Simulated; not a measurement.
# N12Be12Ca6, a composed functional: a self-consistent calculation at fixed positions

Program: an electronic-structure code (development build), plane waves with its own PAW datasets. The cell is a slab in vacuum. It was generated, and needn't be a real material.

## Input

Lengths are in Å, energies in eV and positions fractional. Keys for the starting density, mixing and convergence are left out.

```yaml
crystal:
  lattice:
    - [5.040722, 0.0, 0.0]
    - [-2.263328, 4.45468, 0.0]
    - [0.0, 0.0, 28.90382204]
  atoms:
    - { symbol: "N", position: [0.742989, 0.976804, 0.31940727] }
    - { symbol: "N", position: [0.401538, 0.412309, 0.47987489] }
    - { symbol: "N", position: [0.107393, 0.857651, 0.62541993] }
    - { symbol: "N", position: [0.411512, 0.030668, 0.39818954] }
    - { symbol: "N", position: [0.064191, 0.466059, 0.55156584] }
    - { symbol: "N", position: [0.764175, 0.885989, 0.69860014] }
    - { symbol: "N", position: [0.925531, 0.415692, 0.37441031] }
    - { symbol: "N", position: [0.650481, 0.890841, 0.52433396] }
    - { symbol: "N", position: [0.316144, 0.3195, 0.67253343] }
    - { symbol: "N", position: [0.26611, 0.388763, 0.29861083] }
    - { symbol: "N", position: [0.976636, 0.856311, 0.45220404] }
    - { symbol: "N", position: [0.626337, 0.242604, 0.60295505] }
    - { symbol: Be, position: [0.097488, 0.780071, 0.40562554] }
    - { symbol: Be, position: [0.789877, 0.206823, 0.55671436] }
    - { symbol: Be, position: [0.468115, 0.637937, 0.70592125] }
    - { symbol: Be, position: [0.988253, 0.289403, 0.32456694] }
    - { symbol: Be, position: [0.695866, 0.722358, 0.48053592] }
    - { symbol: Be, position: [0.377973, 0.186256, 0.63238437] }
    - { symbol: Be, position: [0.576165, 0.680662, 0.29407876] }
    - { symbol: Be, position: [0.243392, 0.114327, 0.4374718] }
    - { symbol: Be, position: [0.951255, 0.549336, 0.59484002] }
    - { symbol: Be, position: [0.688218, 0.154639, 0.36887254] }
    - { symbol: Be, position: [0.362399, 0.590047, 0.51670677] }
    - { symbol: Be, position: [0.035747, 0.015955, 0.66474591] }
    - { symbol: Ca, position: [0.187347, 0.839952, 0.31599063] }
    - { symbol: Ca, position: [0.866485, 0.28758, 0.46459307] }
    - { symbol: Ca, position: [0.518856, 0.728408, 0.61604456] }
    - { symbol: Ca, position: [0.515083, 0.576594, 0.38992104] }
    - { symbol: Ca, position: [0.172027, 0.987167, 0.53483506] }
    - { symbol: Ca, position: [0.876652, 0.460016, 0.68800644] }
kpoints:
  mp_grid: { grid: [4, 4, 1], shift: [0.0, 0.0, 0.0] }
magnetization:
  spin_polarized: false
scf:
  occupations: { method: fermi_dirac }
  lower_state_search: "off"
hamiltonian:
  pseudopotentials: { kind: paw }
  xc:
    exchange: { pbe: { weight: 1.0, kappa: 1.234, mu: 0.2193 } }
    correlation: pbe
efield:
  axis: 3
  dipole_correction: true
basis:
  ecutwfc: 420
```

## Result

- Free energy: -16679.3778 eV per cell, -555.9793 eV per atom (its zero depends on the PAW datasets)
- Energy extrapolated to zero smearing: -16679.3774 eV per cell
- Valence electrons: 144
- k-points at the start of the run: 10
- Spin: not polarised

Electrons near each atom are the smooth valence density's integral over a sphere (radii in Å: N 1.02, Be 1.31, Ca 1.40). The spheres may overlap, only waves up to 11 Å⁻¹ are summed, and the values aren't ionic charges.

| Atom | Electrons |
|---|---|
| N 1 | 5.14 |
| N 2 | 5.17 |
| N 3 | 5.19 |
| N 4 | 5.26 |
| N 5 | 5.29 |
| N 6 | 5.03 |
| N 7 | 5.20 |
| N 8 | 5.16 |
| N 9 | 5.19 |
| N 10 | 5.00 |
| N 11 | 5.32 |
| N 12 | 5.21 |
| Be 13 | 4.12 |
| Be 14 | 4.71 |
| Be 15 | 3.35 |
| Be 16 | 4.94 |
| Be 17 | 4.78 |
| Be 18 | 5.54 |
| Be 19 | 3.47 |
| Be 20 | 4.55 |
| Be 21 | 4.35 |
| Be 22 | 5.31 |
| Be 23 | 4.77 |
| Be 24 | 4.87 |
| Ca 25 | 8.61 |
| Ca 26 | 8.66 |
| Ca 27 | 8.71 |
| Ca 28 | 8.62 |
| Ca 29 | 8.66 |
| Ca 30 | 8.56 |

Long-wave Fourier components of the smooth valence density, as its integral over the cell times exp(-iG·r), in electrons:

| h k l | d, Å | Re | Im |
|---|---|---|---|
| 0 0 1 | 28.904 | -101 | 0.34 |
| 0 0 2 | 14.452 | 15.5 | -0.68 |
| 0 0 3 | 9.635 | 30.6 | 0.47 |
| 0 0 4 | 7.226 | -14.8 | 0.66 |
| 0 0 5 | 5.781 | -16.5 | -1.87 |
| 0 0 6 | 4.817 | 17.9 | 1.65 |
| 1 0 0 | 4.494 | 2.58 | -0.50 |
| 0 1 0 | 4.455 | -0.93 | 3.89 |
| 1 0 1 | 4.441 | -9.78 | 1.28 |
| 1 0 -1 | 4.441 | 7.06 | -0.56 |
| 0 1 1 | 4.403 | -0.71 | -4.05 |
| 0 1 -1 | 4.403 | -0.82 | 1.50 |
| 1 0 2 | 4.291 | 2.97 | -0.16 |
| 1 0 -2 | 4.291 | -2.04 | 0.09 |

This state isn't known to be the ground state.
